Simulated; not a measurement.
# YInAg2, PBE: a self-consistent calculation at fixed positions

Program: an electronic-structure code (development build), plane waves with its own PAW datasets. The cell is a known structure type with other elements put in, then strained and with its atoms displaced. It was generated, and needn't be a real material.

## Input

Lengths are in Å, energies in eV and positions fractional. Keys for the starting density, mixing and convergence are left out.

```yaml
crystal:
  lattice:
    - [-0.019156, 3.569943, 3.527581]
    - [3.612912, -0.011241, 3.519666]
    - [3.58721, 3.536325, 0.014462]
  atoms:
    - { symbol: "Y", position: [0.518152, 0.453092, 0.532822] }
    - { symbol: In, position: [0.004774, 0.048463, 0.981728] }
    - { symbol: Ag, position: [0.239527, 0.256468, 0.268468] }
    - { symbol: Ag, position: [0.766016, 0.728883, 0.737566] }
kpoints:
  mp_grid: { grid: [4, 5, 5], shift: [0.0, 0.0, 0.0] }
magnetization:
  spin_polarized: false
scf:
  occupations: { method: fermi_dirac }
  lower_state_search: "off"
hamiltonian:
  pseudopotentials: { kind: paw }
  xc: pbe
basis:
  ecutwfc: 420
```

## Result

- Free energy: -24628.8746 eV per cell, -6157.2186 eV per atom (its zero depends on the PAW datasets)
- Energy extrapolated to zero smearing: -24628.8462 eV per cell
- Valence electrons: 62
- k-points at the start of the run: 51
- Spin: not polarised

Electrons near each atom are the smooth valence density's integral over a sphere (radii in Å: Y 1.40, In 1.40, Ag 1.40). The spheres may overlap, only waves up to 11 Å⁻¹ are summed, and the values aren't ionic charges.

| Atom | Electrons |
|---|---|
| Y 1 | 8.83 |
| In 2 | 11.44 |
| Ag 3 | 18.07 |
| Ag 4 | 18.08 |

Long-wave Fourier components of the smooth valence density, as the integral over the cell of the density times exp(-iG·r), in electrons:

| h k l | d, Å | Re | Im |
|---|---|---|---|
| 1 0 0 | 4.135 | 5.03 | 0.48 |
| 0 1 0 | 4.122 | -0.28 | -5.04 |
| 1 1 1 | 4.106 | 5.28 | -1.86 |
| 0 0 1 | 4.084 | -0.36 | 2.58 |
| 0 1 1 | 3.609 | -13.1 | -1.83 |
| 1 0 1 | 3.558 | -13.7 | -0.23 |
| 1 1 0 | 3.516 | -13.9 | -2.49 |
| 1 -1 0 | 2.550 | 31.7 | -1.31 |
| 1 2 1 | 2.521 | 30.8 | -0.87 |
| 1 1 2 | 2.518 | 31.6 | -1.80 |
| 1 0 -1 | 2.516 | 31.7 | -0.50 |
| 2 1 1 | 2.509 | 31.8 | -2.28 |
| 0 1 -1 | 2.493 | 30.8 | 0.83 |
| 1 -1 -1 | 2.176 | -2.96 | 1.74 |

This state isn't known to be the ground state.
